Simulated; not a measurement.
# F6NaMnCs2, a composed functional: a self-consistent calculation at fixed positions

Program: an electronic-structure code (development build), plane waves with its own PAW datasets. The cell is a slab in vacuum. It was generated, and needn't be a real material.

## Input

Lengths are in Å, energies in eV and positions fractional. Keys for the starting density, mixing and convergence are left out.

```yaml
crystal:
  lattice:
    - [6.406457, 0.0, 0.0]
    - [3.213709, 5.469363, 0.0]
    - [0.0, 0.0, 16.571078]
  atoms:
    - { symbol: F, position: [0.271608, 0.257716, 0.047938] }
    - { symbol: F, position: [0.984126, 0.425226, 0.183604] }
    - { symbol: F, position: [0.971366, 0.990276, 0.194502] }
    - { symbol: F, position: [0.270611, 0.818026, 0.047481] }
    - { symbol: F, position: [0.422477, 0.003434, 0.193519] }
    - { symbol: F, position: [0.84879, 0.264016, 0.054279] }
    - { symbol: Na, position: [0.793598, 0.786673, 0.276946] }
    - { symbol: Mn, position: [0.125061, 0.138083, 0.114389] }
    - { symbol: Cs, position: [0.448412, 0.478743, 0.200393] }
    - { symbol: Cs, position: [0.791406, 0.801028, 0.032901] }
kpoints:
  mp_grid: { grid: [3, 4, 1], shift: [0.0, 0.5, 0.0] }
magnetization:
  spin_polarized: true
scf:
  occupations: { method: gaussian, width: 0.058 }
hamiltonian:
  pseudopotentials: { kind: paw }
  xc: { exchange: rpbe, correlation: lyp }
basis:
  ecutwfc: 420
```

## Result

- Free energy: -21623.4394 eV per cell, -2162.3439 eV per atom (its zero depends on the PAW datasets)
- Energy extrapolated to zero smearing: -21623.4334 eV per cell
- Valence electrons: 84
- k-points at the start of the run: 6
- Spin: collinear
- Total spin moment of the cell: about 3.9 μB

Electrons near each atom are the smooth valence density's integral over a sphere (radii in Å: F 0.96, Na 1.40, Mn 1.40, Cs 1.40). The spheres may overlap, only waves up to 11 Å⁻¹ are summed, and the values aren't ionic charges. The spin moments are the program's own, from other spheres that don't overlap.

| Atom | Electrons | Spin moment, μB |
|---|---|---|
| F 1 | 6.69 | 0.06 |
| F 2 | 6.70 | 0.05 |
| F 3 | 6.67 | 0.01 |
| F 4 | 6.66 | 0.06 |
| F 5 | 6.67 | 0.01 |
| F 6 | 6.70 | 0.04 |
| Na 7 | 8.14 | 0.01 |
| Mn 8 | 14.92 | 3.06 |
| Cs 9 | 6.67 | 0.00 |
| Cs 10 | 6.67 | 0.00 |

Long-wave Fourier components of the smooth valence density, as its integral over the cell times exp(-iG·r), in electrons:

| h k l | d, Å | Re | Im |
|---|---|---|---|
| 0 0 1 | 16.571 | 48.4 | -54.2 |
| 0 0 2 | 8.286 | -3.68 | -44.8 |
| 1 1 0 | 5.533 | -8.36 | -14.6 |
| 0 0 3 | 5.524 | -9.44 | -10.9 |
| 1 0 0 | 5.524 | 16.3 | -6.75 |
| 0 1 0 | 5.469 | 15.2 | -7.12 |
| 1 1 1 | 5.248 | -9.21 | -7.80 |
| 1 1 -1 | 5.248 | 7.05 | -20.8 |
| 1 0 1 | 5.240 | 8.48 | -21.2 |
| 1 0 -1 | 5.240 | 13.4 | -0.48 |
| 0 1 1 | 5.194 | 6.41 | -20.5 |
| 0 1 -1 | 5.194 | 13.2 | -1.50 |
| 1 1 2 | 4.601 | -13.5 | -6.97 |
| 1 1 -2 | 4.601 | 22.4 | -5.08 |

This state isn't known to be the ground state.
